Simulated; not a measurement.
# O3Ca3Si, r2SCAN: a self-consistent calculation at fixed positions

Program: an electronic-structure code (development build), plane waves with its own PAW datasets. The cell is a known structure type with other elements put in, at an estimated volume. It was generated, and needn't be a real material.

## Input

Lengths are in Å, energies in eV and positions fractional. Keys for the starting density, mixing and convergence are left out.

```yaml
crystal:
  lattice:
    - [3.619807, 0.0, 0.0]
    - [0.0, 3.619807, 0.0]
    - [0.0, 0.0, 8.376528]
  atoms:
    - { symbol: O, position: [0.0, 0.0, 0.3354] }
    - { symbol: O, position: [0.0, 0.0, 0.6646] }
    - { symbol: Ca, position: [0.5, 0.5, 0.2778] }
    - { symbol: Ca, position: [0.5, 0.5, 0.7222] }
    - { symbol: O, position: [0.5, 0.5, 0.0] }
    - { symbol: Ca, position: [0.0, 0.0, 0.0] }
    - { symbol: Si, position: [0.0, 0.0, 0.5] }
kpoints:
  mp_grid: { grid: [5, 5, 2], shift: [0.5, 0.5, 0.5] }
magnetization:
  spin_polarized: false
scf:
  occupations: { method: fermi_dirac }
  lower_state_search: "off"
hamiltonian:
  pseudopotentials: { kind: paw }
  xc: r2scan
basis:
  ecutwfc: 500
```

## Result

- Free energy: -7812.3719 eV per cell, -1116.0531 eV per atom (its zero depends on the PAW datasets)
- Energy extrapolated to zero smearing: -7812.3242 eV per cell
- Valence electrons: 52
- k-points at the start of the run: 6
- Spin: not polarised

Electrons near each atom are the smooth valence density's integral over a sphere (radii in Å: O 0.95, Ca 1.40, Si 1.40). The spheres may overlap, only waves up to 11 Å⁻¹ are summed, and the values aren't ionic charges.

| Atom | Electrons |
|---|---|
| O 1 | 6.02 |
| O 2 | 6.02 |
| Ca 3 | 8.56 |
| Ca 4 | 8.56 |
| O 5 | 5.63 |
| Ca 6 | 8.51 |
| Si 7 | 7.97 |

Long-wave Fourier components of the smooth valence density, as its integral over the cell times exp(-iG·r), in electrons:

| h k l | d, Å | Re | Im |
|---|---|---|---|
| 0 0 1 | 8.377 | 2.31 | 0.00 |
| 0 0 2 | 4.188 | -3.54 | 0.00 |
| 0 1 0 | 3.620 | -0.14 | 0.00 |
| 1 0 0 | 3.620 | -0.14 | 0.00 |
| 0 1 1 | 3.323 | -2.80 | 0.00 |
| 0 1 -1 | 3.323 | -2.80 | 0.00 |
| 1 0 1 | 3.323 | -2.80 | 0.00 |
| 1 0 -1 | 3.323 | -2.80 | 0.00 |
| 0 0 3 | 2.792 | 22.7 | 0.00 |
| 0 1 2 | 2.739 | 7.31 | 0.00 |
| 0 1 -2 | 2.739 | 7.31 | 0.00 |
| 1 0 2 | 2.739 | 7.31 | 0.00 |
| 1 0 -2 | 2.739 | 7.31 | 0.00 |
| 1 1 0 | 2.560 | 27.4 | 0.00 |

This state isn't known to be the ground state.
